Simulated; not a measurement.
# Re4F12, PBE +U: a self-consistent calculation at fixed positions

Program: an electronic-structure code (development build), plane waves with its own PAW datasets. The cell is a known structure type with other elements put in, at an estimated volume. It was generated, and needn't be a real material.

## Input

Lengths are in Å, energies in eV and positions fractional. Keys for the starting density, mixing and convergence are left out.

```yaml
crystal:
  lattice:
    - [2.4907094, 4.31403776, 0.0]
    - [-4.98141881, 5.75205068, 4.52182148]
    - [2.4907094, 1.43801292, 4.52182148]
  atoms:
    - { symbol: Re, position: [0.0, 0.0, 0.0] }
    - { symbol: Re, position: [0.5, 0.5, 0.5] }
    - { symbol: Re, position: [0.25, 0.25, 0.25] }
    - { symbol: Re, position: [0.75, 0.75, 0.75] }
    - { symbol: F, position: [0.4419, 0.3081, 0.4419] }
    - { symbol: F, position: [0.9419, 0.8081, 0.9419] }
    - { symbol: F, position: [0.4419, 0.9419, 0.8081] }
    - { symbol: F, position: [0.9419, 0.4419, 0.3081] }
    - { symbol: F, position: [0.4912, 0.625, 0.125] }
    - { symbol: F, position: [0.9912, 0.125, 0.625] }
    - { symbol: F, position: [0.0581, 0.1919, 0.0581] }
    - { symbol: F, position: [0.5581, 0.6919, 0.5581] }
    - { symbol: F, position: [0.0581, 0.5581, 0.6919] }
    - { symbol: F, position: [0.5581, 0.0581, 0.1919] }
    - { symbol: F, position: [0.0088, 0.875, 0.375] }
    - { symbol: F, position: [0.5088, 0.375, 0.875] }
kpoints:
  mp_grid: { grid: [4, 3, 4], shift: [0.5, 0.0, 0.5] }
magnetization:
  spin_polarized: true
scf:
  occupations: { method: fermi_dirac }
hamiltonian:
  pseudopotentials: { kind: paw }
  xc: pbe
  hubbard:
    projectors: all-electron-ortho-atomic
    sites: [{ species: Re, l: d, u_eff: 1.68 }]
basis:
  ecutwfc: 420
```

## Result

- Free energy: -53155.4179 eV per cell, -3322.2136 eV per atom (its zero depends on the PAW datasets)
- Energy extrapolated to zero smearing: -53155.4129 eV per cell
- Valence electrons: 144
- k-points at the start of the run: 24
- Spin: collinear
- Total spin moment of the cell: about 0.0 μB

Electrons near each atom are the smooth valence density's integral over a sphere (radii in Å: Re 1.40, F 0.96). The spheres may overlap, only waves up to 11 Å⁻¹ are summed, and the values aren't ionic charges. The spin moments are the program's own, from other spheres that don't overlap.

| Atom | Electrons | Spin moment, μB |
|---|---|---|
| Re 1 | 14.42 | -0.88 |
| Re 2 | 14.42 | -0.88 |
| Re 3 | 14.42 | 0.88 |
| Re 4 | 14.42 | 0.88 |
| F 5 | 6.84 | 0.01 |
| F 6 | 6.84 | 0.01 |
| F 7 | 6.84 | 0.00 |
| F 8 | 6.84 | 0.00 |
| F 9 | 6.84 | -0.01 |
| F 10 | 6.84 | -0.01 |
| F 11 | 6.84 | 0.01 |
| F 12 | 6.84 | 0.01 |
| F 13 | 6.84 | 0.00 |
| F 14 | 6.84 | 0.00 |
| F 15 | 6.84 | -0.01 |
| F 16 | 6.84 | -0.01 |

Long-wave Fourier components of the smooth valence density, as its integral over the cell times exp(-iG·r), in electrons:

| h k l | d, Å | Re | Im |
|---|---|---|---|
| 1 1 0 | 4.111 | 0.10 | 0.00 |
| 0 2 0 | 4.111 | -0.10 | 0.00 |
| 1 2 1 | 3.640 | 46.5 | 0.00 |
| 1 -1 0 | 3.640 | 46.4 | 0.00 |
| 0 1 -1 | 3.640 | 46.5 | 0.00 |
| 1 0 -1 | 2.666 | 22.3 | 0.00 |
| 1 1 2 | 2.666 | 22.2 | 0.00 |
| 0 3 1 | 2.666 | 22.3 | 0.00 |
| 2 1 1 | 2.491 | -1.66 | 0.00 |
| 1 3 0 | 2.491 | -1.56 | 0.00 |
| 1 -2 1 | 2.491 | -1.66 | 0.00 |
| 1 3 2 | 2.297 | -0.46 | 0.00 |
| 0 0 2 | 2.297 | 0.45 | 0.00 |
| 0 2 2 | 2.261 | -30.5 | 0.00 |

This state isn't known to be the ground state.
